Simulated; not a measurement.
# Mg2As2Ag2, PBE0: a self-consistent calculation at fixed positions

Program: an electronic-structure code (development build), plane waves with its own PAW datasets. The cell is a known structure type with other elements put in, at an estimated volume. It was generated, and needn't be a real material.

## Input

Lengths are in Å, energies in eV and positions fractional. Keys for the starting density, mixing and convergence are left out.

```yaml
crystal:
  lattice:
    - [2.076311, 3.596275, 0.0]
    - [-2.076311, 3.596275, 0.0]
    - [0.0, 0.0, 7.454672]
  atoms:
    - { symbol: Mg, position: [0.0, 0.0, 0.0] }
    - { symbol: Mg, position: [0.0, 0.0, 0.5] }
    - { symbol: As, position: [0.3333, 0.3334, 0.25] }
    - { symbol: As, position: [0.6666, 0.6667, 0.75] }
    - { symbol: Ag, position: [0.3333, 0.3334, 0.75] }
    - { symbol: Ag, position: [0.6666, 0.6667, 0.25] }
kpoints:
  mp_grid: { grid: [3, 3, 2], shift: [0, 0, 0] }
magnetization:
  spin_polarized: false
scf:
  occupations: { method: fermi_dirac }
hamiltonian:
  pseudopotentials: { kind: paw }
  xc: pbe0
basis:
  ecutwfc: 420
```

## Result

The hybrid ran on the mesh above. Its free energy and density were then corrected to a 5×5×3 mesh, by adding the change that a PBE run showed between the two meshes.

- Free energy: -28749.7171 eV per cell, -4791.6195 eV per atom (its zero depends on the PAW datasets)
- Valence electrons: 88
- k-points at the start of the run: 8
- Spin: not polarised

Electrons near each atom are the smooth valence density's integral over a sphere (radii in Å: Mg 1.40, As 1.40, Ag 1.40). The spheres may overlap, only waves up to 11 Å⁻¹ are summed, and the values aren't ionic charges.

| Atom | Electrons |
|---|---|
| Mg 1 | 8.74 |
| Mg 2 | 8.74 |
| As 3 | 14.45 |
| As 4 | 14.45 |
| Ag 5 | 18.49 |
| Ag 6 | 18.49 |

Long-wave Fourier components of the smooth valence density, as the integral over the cell of the density times exp(-iG·r), in electrons:

| h k l | d, Å | Re | Im |
|---|---|---|---|
| 0 0 2 | 3.727 | -36.4 | 0.00 |
| 0 1 0 | 3.596 | -10.4 | 0.01 |
| 1 0 0 | 3.596 | -10.4 | -0.01 |
| 1 1 0 | 3.596 | -10.3 | 0.00 |
| 0 1 1 | 3.239 | 4.69 | 0.00 |
| 0 1 -1 | 3.239 | -4.69 | 0.00 |
| 1 0 1 | 3.239 | 4.69 | 0.00 |
| 1 0 -1 | 3.239 | -4.69 | 0.00 |
| 1 1 1 | 3.239 | -4.70 | 0.00 |
| 1 1 -1 | 3.239 | 4.70 | 0.00 |
| 0 1 2 | 2.588 | 33.3 | -0.01 |
| 0 1 -2 | 2.588 | 33.3 | -0.01 |
| 1 0 2 | 2.588 | 33.3 | 0.01 |
| 1 0 -2 | 2.588 | 33.3 | 0.01 |

This state isn't known to be the ground state.
